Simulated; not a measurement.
# Cl6Dy2, r2SCAN: a self-consistent calculation at fixed positions

Program: an electronic-structure code (development build), plane waves with its own PAW datasets. The cell is strained, with displaced atoms. It was generated, and needn't be a real material.

## Input

Lengths are in Å, energies in eV and positions fractional. Keys for the starting density, mixing and convergence are left out.

```yaml
crystal:
  lattice:
    - [3.945543, 0.008556, -0.00437]
    - [1.959525, -6.041226, 0.009622]
    - [0.009741, 0.017002, -8.674986]
  atoms:
    - { symbol: Cl, position: [0.536545, 0.850104, 0.747557] }
    - { symbol: Cl, position: [0.447887, 0.145163, 0.265206] }
    - { symbol: Cl, position: [0.132489, 0.717899, 0.434074] }
    - { symbol: Cl, position: [0.839715, 0.328143, 0.916944] }
    - { symbol: Cl, position: [0.846377, 0.287638, 0.562907] }
    - { symbol: Cl, position: [0.124355, 0.67652, 0.059373] }
    - { symbol: Dy, position: [0.25603, 0.528239, 0.757808] }
    - { symbol: Dy, position: [0.746634, 0.477319, 0.241841] }
kpoints:
  mp_grid: { grid: [5, 3, 2], shift: [0.5, 0.5, 0.5] }
magnetization:
  spin_polarized: false
scf:
  occupations: { method: fermi_dirac }
  lower_state_search: standard
hamiltonian:
  pseudopotentials: { kind: paw }
  xc: r2scan
basis:
  ecutwfc: 500
```

## Result

- Free energy: -27747.0133 eV per cell, -3468.3767 eV per atom (its zero depends on the PAW datasets)
- Energy extrapolated to zero smearing: -27746.7471 eV per cell
- Valence electrons: 82
- k-points at the start of the run: 15
- Spin: not polarised

Electrons near each atom are the smooth valence density's integral over a sphere (radii in Å: Cl 1.28, Dy 1.40). The spheres may overlap, only waves up to 11 Å⁻¹ are summed, and the values aren't ionic charges.

| Atom | Electrons |
|---|---|
| Cl 1 | 6.22 |
| Cl 2 | 6.19 |
| Cl 3 | 6.19 |
| Cl 4 | 6.29 |
| Cl 5 | 6.19 |
| Cl 6 | 6.28 |
| Dy 7 | 17.62 |
| Dy 8 | 17.55 |

Long-wave Fourier components of the smooth valence density, as the integral over the cell of the density times exp(-iG·r), in electrons:

| h k l | d, Å | Re | Im |
|---|---|---|---|
| 0 0 1 | 8.675 | 0.80 | 0.80 |
| 0 1 0 | 6.045 | -34.6 | 0.82 |
| 0 1 -1 | 4.969 | 1.29 | 1.27 |
| 0 1 1 | 4.951 | -9.80 | 0.26 |
| 0 0 2 | 4.338 | -27.1 | 1.83 |
| 1 0 0 | 3.756 | 1.66 | 0.58 |
| 1 1 0 | 3.746 | 7.53 | 0.05 |
| 0 1 -2 | 3.531 | 18.3 | 0.14 |
| 0 1 2 | 3.518 | 18.5 | 0.30 |
| 1 0 1 | 3.451 | 19.8 | -0.46 |
| 1 0 -1 | 3.442 | -19.1 | 0.69 |
| 1 1 1 | 3.440 | -16.9 | 1.78 |
| 1 1 -1 | 3.438 | 14.5 | -1.52 |
| 0 2 0 | 3.023 | 11.6 | -0.57 |

This state isn't known to be the ground state. Spin polarisation was switched off, and a magnetic state may lie much lower.
